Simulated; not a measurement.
# Na4Hg2As2, a composed functional: a self-consistent calculation at fixed positions

Program: an electronic-structure code (development build), plane waves with its own PAW datasets. The cell is a known structure type with other elements put in, at an estimated volume. It was generated, and needn't be a real material.

## Input

Lengths are in Å, energies in eV and positions fractional. Keys for the starting density, mixing and convergence are left out.

```yaml
crystal:
  lattice:
    - [4.444374, 3.721341, 0.0]
    - [4.444374, -3.721341, 0.0]
    - [0.0, 0.0, -5.652798]
  atoms:
    - { symbol: Na, position: [0.683, 0.963, 0.722] }
    - { symbol: Na, position: [0.317, 0.037, 0.222] }
    - { symbol: Na, position: [0.963, 0.683, 0.278] }
    - { symbol: Na, position: [0.037, 0.317, 0.778] }
    - { symbol: Hg, position: [0.5052, 0.5052, 0.0] }
    - { symbol: Hg, position: [0.4948, 0.4948, 0.5] }
    - { symbol: As, position: [0.2158, 0.7842, 0.75] }
    - { symbol: As, position: [0.7842, 0.2158, 0.25] }
kpoints:
  mp_grid: { grid: [3, 3, 3], shift: [0.0, 0.0, 0.5] }
magnetization:
  spin_polarized: false
scf:
  occupations: { method: fermi_dirac }
  lower_state_search: "off"
hamiltonian:
  pseudopotentials: { kind: paw }
  xc: { exchange: r2scan, correlation: pbe }
basis:
  ecutwfc: 500
```

## Result

- Free energy: -43336.5438 eV per cell, -5417.0680 eV per atom (its zero depends on the PAW datasets)
- Energy extrapolated to zero smearing: -43336.4904 eV per cell
- Valence electrons: 106
- k-points at the start of the run: 8
- Spin: not polarised

Electrons near each atom are the smooth valence density's integral over a sphere (radii in Å: Na 1.40, Hg 1.40, As 1.40). The spheres may overlap, only waves up to 11 Å⁻¹ are summed, and the values aren't ionic charges.

| Atom | Electrons |
|---|---|
| Na 1 | 8.25 |
| Na 2 | 8.25 |
| Na 3 | 8.25 |
| Na 4 | 8.25 |
| Hg 5 | 18.75 |
| Hg 6 | 18.75 |
| As 7 | 14.13 |
| As 8 | 14.13 |

Long-wave Fourier components of the smooth valence density, as its integral over the cell times exp(-iG·r), in electrons:

| h k l | d, Å | Re | Im |
|---|---|---|---|
| 0 1 0 | 5.706 | -19.9 | 0.00 |
| 1 0 0 | 5.706 | -19.9 | 0.00 |
| 1 1 0 | 4.444 | 38.1 | 0.00 |
| 0 1 1 | 4.016 | -13.3 | -1.93 |
| 0 1 -1 | 4.016 | 13.3 | -1.93 |
| 1 0 1 | 4.016 | 13.3 | -1.93 |
| 1 0 -1 | 4.016 | -13.3 | -1.93 |
| 1 -1 0 | 3.721 | 2.73 | 0.00 |
| 1 1 1 | 3.494 | 0.00 | -5.74 |
| 1 1 -1 | 3.494 | 0.00 | -5.74 |
| 1 -1 1 | 3.108 | -17.1 | 0.00 |
| 1 -1 -1 | 3.108 | 17.1 | 0.00 |
| 0 2 0 | 2.853 | 9.16 | 0.00 |
| 2 0 0 | 2.853 | 9.16 | 0.00 |

This state isn't known to be the ground state.
